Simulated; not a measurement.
# Nb2S2, PBE0: a self-consistent calculation at fixed positions

Program: an electronic-structure code (development build), plane waves with its own PAW datasets. The cell is strained, with displaced atoms. It was generated, and needn't be a real material.

## Input

Lengths are in Å, energies in eV and positions fractional. Keys for the starting density, mixing and convergence are left out.

```yaml
crystal:
  lattice:
    - [1.627787, 2.816867, -0.003983]
    - [-1.597772, 2.799537, -0.010781]
    - [0.013226, -0.016586, 6.34531]
  atoms:
    - { symbol: Nb, position: [0.99962, 0.05091, 0.966592] }
    - { symbol: Nb, position: [0.933336, 0.035027, 0.49335] }
    - { symbol: S, position: [0.327897, 0.347537, 0.232855] }
    - { symbol: S, position: [0.717432, 0.641777, 0.723735] }
kpoints:
  mp_grid: { grid: [4, 4, 2], shift: [0, 0, 0] }
magnetization:
  spin_polarized: false
scf:
  occupations: { method: fermi_dirac }
hamiltonian:
  pseudopotentials: { kind: paw }
  xc: pbe0
basis:
  ecutwfc: 420
```

## Result

The hybrid ran on the mesh above. Its free energy and density were then corrected to a 6×6×3 mesh, by adding the change that a PBE run showed between the two meshes.

- Free energy: -10916.2718 eV per cell, -2729.0680 eV per atom (its zero depends on the PAW datasets)
- Valence electrons: 38
- k-points at the start of the run: 20
- Spin: not polarised

Electrons near each atom are the smooth valence density's integral over a sphere (radii in Å: Nb 1.40, S 1.32). The spheres may overlap, only waves up to 11 Å⁻¹ are summed, and the values aren't ionic charges.

| Atom | Electrons |
|---|---|
| Nb 1 | 11.74 |
| Nb 2 | 11.91 |
| S 3 | 5.83 |
| S 4 | 6.21 |

Long-wave Fourier components of the smooth valence density, as the integral over the cell of the density times exp(-iG·r), in electrons:

| h k l | d, Å | Re | Im |
|---|---|---|---|
| 0 0 1 | 6.345 | -0.53 | 1.82 |
| 0 0 2 | 3.173 | 8.30 | 1.99 |
| 1 0 0 | 2.810 | 10.5 | 2.84 |
| 1 1 0 | 2.808 | 9.60 | -0.44 |
| 0 1 0 | 2.784 | 9.19 | -3.44 |
| 1 1 -1 | 2.573 | -3.74 | -3.00 |
| 1 0 1 | 2.570 | -3.12 | -1.26 |
| 1 0 -1 | 2.568 | 3.73 | -4.32 |
| 1 1 1 | 2.563 | 3.35 | -1.85 |
| 0 1 -1 | 2.555 | 2.42 | -1.66 |
| 0 1 1 | 2.544 | -2.79 | -0.14 |
| 0 0 3 | 2.115 | -0.61 | 2.01 |
| 1 1 -2 | 2.108 | 8.18 | -2.74 |
| 1 0 2 | 2.105 | 8.09 | 3.69 |

This state isn't known to be the ground state.
